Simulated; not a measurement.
# B2F6, Hartree-Fock: a self-consistent calculation at fixed positions

Program: an electronic-structure code (development build), plane waves with its own PAW datasets. The cell is a known structure type with other elements put in, then strained and with its atoms displaced. It was generated, and needn't be a real material.

## Input

Lengths are in Å, energies in eV and positions fractional. Keys for the starting density, mixing and convergence are left out.

```yaml
crystal:
  lattice:
    - [2.289442, -4.03407, -0.025691]
    - [-0.086692, 2.577449, -3.648129]
    - [2.438473, 3.998365, 0.10894]
  atoms:
    - { symbol: B, position: [0.231095, 0.766515, 0.69942] }
    - { symbol: B, position: [0.762093, 0.241037, 0.28238] }
    - { symbol: F, position: [0.43356, 0.001312, 0.005207] }
    - { symbol: F, position: [0.994846, 0.4337, 0.993164] }
    - { symbol: F, position: [0.571475, 0.572926, 0.000349] }
    - { symbol: F, position: [0.074004, 0.497435, 0.506486] }
    - { symbol: F, position: [0.497697, 0.070036, 0.497485] }
    - { symbol: F, position: [0.934551, 0.928686, 0.503729] }
kpoints:
  mp_grid: { grid: [3, 3, 3], shift: [0, 0, 0] }
magnetization:
  spin_polarized: false
scf:
  occupations: { method: gaussian, width: 0.038 }
hamiltonian:
  pseudopotentials: { kind: paw }
  xc: hf
basis:
  ecutwfc: 420
```

## Result

The hybrid ran on the mesh above. Its free energy and density were then corrected to a 5×5×5 mesh, by adding the change that a PBE run showed between the two meshes.

- Free energy: -5099.9758 eV per cell, -637.4970 eV per atom (its zero depends on the PAW datasets)
- Valence electrons: 48
- k-points at the start of the run: 14
- Spin: not polarised

Electrons near each atom are the smooth valence density's integral over a sphere (radii in Å: B 1.15, F 0.96). The spheres may overlap, only waves up to 11 Å⁻¹ are summed, and the values aren't ionic charges.

| Atom | Electrons |
|---|---|
| B 1 | 3.42 |
| B 2 | 3.16 |
| F 3 | 6.88 |
| F 4 | 6.86 |
| F 5 | 6.86 |
| F 6 | 6.96 |
| F 7 | 6.92 |
| F 8 | 6.92 |

Long-wave Fourier components of the smooth valence density, as its integral over the cell times exp(-iG·r), in electrons:

| h k l | d, Å | Re | Im |
|---|---|---|---|
| 0 0 1 | 3.921 | -0.34 | 0.31 |
| 1 0 0 | 3.777 | 0.12 | 0.01 |
| 1 -1 -1 | 3.721 | 0.15 | 0.00 |
| 0 1 0 | 3.688 | 0.08 | 0.13 |
| 1 0 -1 | 3.318 | -11.2 | -0.06 |
| 1 -1 0 | 3.308 | -11.2 | -0.36 |
| 0 1 1 | 3.183 | -10.9 | -0.46 |
| 0 1 -1 | 2.367 | -6.91 | 0.56 |
| 1 0 1 | 2.361 | -6.96 | 1.41 |
| 1 -1 -2 | 2.337 | -6.79 | -0.18 |
| 2 -1 -1 | 2.319 | -10.3 | -0.11 |
| 1 1 0 | 2.260 | -10.0 | -0.09 |
| 1 -2 -1 | 2.232 | -9.53 | 0.01 |
| 1 -1 1 | 2.039 | -0.12 | -0.07 |

This state isn't known to be the ground state.
